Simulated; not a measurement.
# Pr4O4I4, r2SCAN: a self-consistent calculation at fixed positions

Program: an electronic-structure code (development build), plane waves with its own PAW datasets. The cell is a slab in vacuum. It was generated, and needn't be a real material.

## Input

Lengths are in Å, energies in eV and positions fractional. Keys for the starting density, mixing and convergence are left out.

```yaml
crystal:
  lattice:
    - [5.770012, 0.0, 0.0]
    - [2.937702, 9.573337, 0.0]
    - [0.0, 0.0, 15.31744]
  atoms:
    - { symbol: Pr, position: [0.916485, 0.927134, 0.1523] }
    - { symbol: Pr, position: [0.408071, 0.027942, 0.328668] }
    - { symbol: Pr, position: [0.304523, 0.186636, 0.108697] }
    - { symbol: Pr, position: [0.804509, 0.276812, 0.286156] }
    - { symbol: O, position: [0.112715, 0.034224, 0.049856] }
    - { symbol: O, position: [0.613403, 0.115502, 0.22515] }
    - { symbol: O, position: [0.607802, 0.017736, 0.048528] }
    - { symbol: O, position: [0.085719, 0.108561, 0.229868] }
    - { symbol: I, position: [0.711684, 0.369793, 0.074516] }
    - { symbol: I, position: [0.173976, 0.446164, 0.25351] }
    - { symbol: I, position: [0.027992, 0.678253, 0.021828] }
    - { symbol: I, position: [0.504414, 0.774367, 0.189746] }
kpoints:
  mp_grid: { grid: [3, 2, 1], shift: [0.0, 0.0, 0.0] }
magnetization:
  spin_polarized: false
scf:
  occupations: { method: fermi_dirac }
  lower_state_search: standard
hamiltonian:
  pseudopotentials: { kind: paw }
  xc: r2scan
basis:
  ecutwfc: 500
```

## Result

- Free energy: -60189.0482 eV per cell, -5015.7540 eV per atom (its zero depends on the PAW datasets)
- Energy extrapolated to zero smearing: -60188.4190 eV per cell
- Valence electrons: 144
- k-points at the start of the run: 4
- Spin: not polarised

Electrons near each atom are the smooth valence density's integral over a sphere (radii in Å: Pr 1.40, O 0.95, I 1.40). The spheres may overlap, only waves up to 11 Å⁻¹ are summed, and the values aren't ionic charges.

| Atom | Electrons |
|---|---|
| Pr 1 | 10.31 |
| Pr 2 | 10.44 |
| Pr 3 | 10.35 |
| Pr 4 | 10.47 |
| O 5 | 5.49 |
| O 6 | 5.68 |
| O 7 | 5.51 |
| O 8 | 5.71 |
| I 9 | 15.09 |
| I 10 | 15.13 |
| I 11 | 15.07 |
| I 12 | 15.10 |

Long-wave Fourier components of the smooth valence density, as the integral over the cell of the density times exp(-iG·r), in electrons:

| h k l | d, Å | Re | Im |
|---|---|---|---|
| 0 0 1 | 15.317 | 58.8 | -98.2 |
| 0 1 0 | 9.573 | 14.6 | -15.2 |
| 0 1 1 | 8.118 | -15.4 | -7.61 |
| 0 1 -1 | 8.118 | 18.8 | 17.9 |
| 0 0 2 | 7.659 | -21.7 | -43.9 |
| 0 1 2 | 5.980 | -2.30 | 7.04 |
| 0 1 -2 | 5.980 | -8.03 | 18.9 |
| 1 1 0 | 5.533 | -8.34 | 1.35 |
| 1 0 0 | 5.516 | 3.91 | -0.61 |
| 1 1 1 | 5.204 | -1.97 | 16.2 |
| 1 1 -1 | 5.204 | 10.1 | 0.49 |
| 1 0 1 | 5.190 | 6.94 | 11.5 |
| 1 0 -1 | 5.190 | 13.5 | 1.94 |
| 0 0 3 | 5.106 | 7.60 | -0.68 |

This state isn't known to be the ground state. Spin polarisation was switched off, and a magnetic state may lie much lower.
